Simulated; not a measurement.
# Cl6Ni2Mn, ωPBEh: a self-consistent calculation at fixed positions

Program: an electronic-structure code (development build), plane waves with its own PAW datasets. The cell is a known structure type with other elements put in, at an estimated volume. It was generated, and needn't be a real material.

## Input

Lengths are in Å, energies in eV and positions fractional. Keys for the starting density, mixing and convergence are left out.

```yaml
crystal:
  lattice:
    - [0.0, 4.494749, 4.494749]
    - [4.494749, 0.0, 4.494749]
    - [4.494749, 4.494749, 0.0]
  atoms:
    - { symbol: Cl, position: [0.764, 0.236, 0.236] }
    - { symbol: Cl, position: [0.236, 0.764, 0.236] }
    - { symbol: Cl, position: [0.236, 0.764, 0.764] }
    - { symbol: Cl, position: [0.764, 0.236, 0.764] }
    - { symbol: Cl, position: [0.236, 0.236, 0.764] }
    - { symbol: Cl, position: [0.764, 0.764, 0.236] }
    - { symbol: Ni, position: [0.25, 0.25, 0.25] }
    - { symbol: Ni, position: [0.75, 0.75, 0.75] }
    - { symbol: Mn, position: [0.0, 0.0, 0.0] }
kpoints:
  mp_grid: { grid: [2, 2, 2], shift: [0, 0, 0] }
magnetization:
  spin_polarized: false
scf:
  occupations: { method: fermi_dirac }
hamiltonian:
  pseudopotentials: { kind: paw }
  xc: wpbeh
basis:
  ecutwfc: 420
```

## Result

The hybrid ran on the mesh above. Its free energy and density were then corrected to a 4×4×4 mesh, by adding the change that a PBE run showed between the two meshes.

- Free energy: -22055.8208 eV per cell, -2450.6468 eV per atom (its zero depends on the PAW datasets)
- Valence electrons: 93
- k-points at the start of the run: 3
- Spin: not polarised

Electrons near each atom are the smooth valence density's integral over a sphere (radii in Å: Cl 1.28, Ni 1.38, Mn 1.40). The spheres may overlap, only waves up to 11 Å⁻¹ are summed, and the values aren't ionic charges.

| Atom | Electrons |
|---|---|
| Cl 1 | 6.29 |
| Cl 2 | 6.29 |
| Cl 3 | 6.29 |
| Cl 4 | 6.29 |
| Cl 5 | 6.29 |
| Cl 6 | 6.29 |
| Ni 7 | 16.63 |
| Ni 8 | 16.63 |
| Mn 9 | 15.85 |

Long-wave Fourier components of the smooth valence density, as its integral over the cell times exp(-iG·r), in electrons:

| h k l | d, Å | Re | Im |
|---|---|---|---|
| 0 0 1 | 5.190 | 15.9 | 0.00 |
| 0 1 0 | 5.190 | 15.9 | 0.00 |
| 1 0 0 | 5.190 | 15.9 | 0.00 |
| 1 1 1 | 5.190 | 15.9 | 0.00 |
| 0 1 1 | 4.495 | -8.22 | 0.00 |
| 1 0 1 | 4.495 | -8.22 | 0.00 |
| 1 1 0 | 4.495 | -8.22 | 0.00 |
| 1 2 1 | 3.178 | 31.0 | 0.00 |
| 2 1 1 | 3.178 | 31.0 | 0.00 |
| 0 1 -1 | 3.178 | 31.0 | 0.00 |
| 1 0 -1 | 3.178 | 31.0 | 0.00 |
| 1 1 2 | 3.178 | 31.0 | 0.00 |
| 1 -1 0 | 3.178 | 31.0 | 0.00 |
| 0 1 2 | 2.710 | 9.17 | 0.00 |

This state isn't known to be the ground state.
